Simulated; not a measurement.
# Ba2Au4Se4, r2SCAN: a self-consistent calculation at fixed positions

Program: an electronic-structure code (development build), plane waves with its own PAW datasets. The cell is a known structure type with other elements put in, at an estimated volume. It was generated, and needn't be a real material.

## Input

Lengths are in Å, energies in eV and positions fractional. Keys for the starting density, mixing and convergence are left out.

```yaml
crystal:
  lattice:
    - [0.0, 6.58456, 0.0]
    - [6.58456, 0.0, 0.0]
    - [3.29228, 3.29228, -6.588559]
  atoms:
    - { symbol: Ba, position: [0.375, 0.625, 0.75] }
    - { symbol: Ba, position: [0.625, 0.375, 0.25] }
    - { symbol: Au, position: [0.0, 0.5, 0.5] }
    - { symbol: Au, position: [0.5, 0.0, 0.0] }
    - { symbol: Au, position: [0.0, 0.0, 0.5] }
    - { symbol: Au, position: [0.0, 0.0, 0.0] }
    - { symbol: Se, position: [0.1303, 0.3803, 0.2394] }
    - { symbol: Se, position: [0.3803, 0.1303, 0.7394] }
    - { symbol: Se, position: [0.8697, 0.6197, 0.7606] }
    - { symbol: Se, position: [0.6197, 0.8697, 0.2606] }
kpoints:
  mp_grid: { grid: [3, 3, 3], shift: [0.0, 0.0, 0.0] }
magnetization:
  spin_polarized: false
scf:
  occupations: { method: fermi_dirac }
  lower_state_search: "off"
hamiltonian:
  pseudopotentials: { kind: paw }
  xc: r2scan
basis:
  ecutwfc: 500
```

## Result

- Free energy: -86505.4582 eV per cell, -8650.5458 eV per atom (its zero depends on the PAW datasets)
- Energy extrapolated to zero smearing: -86505.4582 eV per cell
- Valence electrons: 160
- k-points at the start of the run: 6
- Spin: not polarised

Electrons near each atom are the smooth valence density's integral over a sphere (radii in Å: Ba 1.40, Au 1.40, Se 1.40). The spheres may overlap, only waves up to 11 Å⁻¹ are summed, and the values aren't ionic charges.

| Atom | Electrons |
|---|---|
| Ba 1 | 7.31 |
| Ba 2 | 7.31 |
| Au 3 | 17.93 |
| Au 4 | 17.93 |
| Au 5 | 17.93 |
| Au 6 | 17.93 |
| Se 7 | 15.33 |
| Se 8 | 15.33 |
| Se 9 | 15.33 |
| Se 10 | 15.33 |

Long-wave Fourier components of the smooth valence density, as its integral over the cell times exp(-iG·r), in electrons:

| h k l | d, Å | Re | Im |
|---|---|---|---|
| 0 1 0 | 5.890 | 21.8 | 0.00 |
| 0 1 1 | 5.890 | 21.8 | 0.00 |
| 1 0 0 | 5.890 | 21.8 | 0.00 |
| 1 0 1 | 5.890 | -21.8 | 0.00 |
| 1 1 0 | 3.802 | -39.9 | 0.00 |
| 1 1 2 | 3.802 | 39.9 | 0.00 |
| 1 -1 1 | 3.802 | 39.9 | 0.00 |
| 1 -1 -1 | 3.802 | -39.9 | 0.00 |
| 0 1 2 | 3.654 | 30.1 | 0.00 |
| 0 1 -1 | 3.654 | 30.1 | 0.00 |
| 1 0 2 | 3.654 | 30.1 | 0.00 |
| 1 0 -1 | 3.654 | -30.1 | 0.00 |
| 0 0 2 | 3.294 | -3.36 | 0.00 |
| 0 2 1 | 3.292 | 54.1 | 0.00 |

This state isn't known to be the ground state.
